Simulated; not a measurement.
# Ag2Bi4, a composed functional: a self-consistent calculation at fixed positions

Program: an electronic-structure code (development build), plane waves with its own PAW datasets. The cell is a known structure type with other elements put in, at an estimated volume, with no exact symmetry. It was generated, and needn't be a real material.

## Input

Lengths are in Å, energies in eV and positions fractional. Keys for the starting density, mixing and convergence are left out.

```yaml
crystal:
  lattice:
    - [4.3899262, 0.00483869, -0.00416734]
    - [2.18545009, -8.60777021, -0.00172084]
    - [0.00412884, 0.00018265, -4.36472767]
  atoms:
    - { symbol: Ag, position: [0.064093, 0.77717, 0.750498] }
    - { symbol: Ag, position: [0.888219, 0.218887, 0.248734] }
    - { symbol: Bi, position: [0.752925, 0.505295, 0.762529] }
    - { symbol: Bi, position: [0.24613, 0.5274, 0.237195] }
    - { symbol: Bi, position: [0.426462, 0.126599, 0.735167] }
    - { symbol: Bi, position: [0.570768, 0.897878, 0.238674] }
kpoints:
  mp_grid: { grid: [4, 2, 4], shift: [0.5, 0.5, 0.0] }
magnetization:
  spin_polarized: false
scf:
  occupations: { method: fermi_dirac, width: 0.1443 }
  lower_state_search: "off"
hamiltonian:
  pseudopotentials: { kind: paw }
  xc: { exchange: r2scan, correlation: pbesol }
basis:
  ecutwfc: 500
```

## Result

- Free energy: -64926.1613 eV per cell, -10821.0269 eV per atom (its zero depends on the PAW datasets)
- Energy extrapolated to zero smearing: -64926.0554 eV per cell
- Valence electrons: 98
- k-points at the start of the run: 16
- Spin: not polarised

Electrons near each atom are the smooth valence density's integral over a sphere (radii in Å: Ag 1.40, Bi 1.40). The spheres may overlap, only waves up to 11 Å⁻¹ are summed, and the values aren't ionic charges.

| Atom | Electrons |
|---|---|
| Ag 1 | 17.98 |
| Ag 2 | 17.92 |
| Bi 3 | 12.87 |
| Bi 4 | 12.87 |
| Bi 5 | 12.84 |
| Bi 6 | 12.84 |

Long-wave Fourier components of the smooth valence density, as its integral over the cell times exp(-iG·r), in electrons:

| h k l | d, Å | Re | Im |
|---|---|---|---|
| 0 1 0 | 8.610 | -0.06 | 1.29 |
| 0 0 1 | 4.365 | 1.64 | -0.03 |
| 0 2 0 | 4.305 | -5.29 | -5.46 |
| 1 0 0 | 4.256 | 7.22 | 3.74 |
| 1 1 0 | 4.252 | 0.92 | 4.61 |
| 0 1 -1 | 3.893 | 12.9 | 2.72 |
| 0 1 1 | 3.893 | -16.2 | -0.34 |
| 1 -1 0 | 3.491 | -18.7 | -2.15 |
| 1 2 0 | 3.483 | -28.7 | -1.06 |
| 0 2 -1 | 3.065 | -3.13 | 3.25 |
| 0 2 1 | 3.065 | 5.70 | -1.20 |
| 1 0 1 | 3.050 | 4.53 | 2.64 |
| 1 1 1 | 3.048 | -6.69 | -4.77 |
| 1 0 -1 | 3.044 | -3.95 | -1.42 |

This state isn't known to be the ground state.
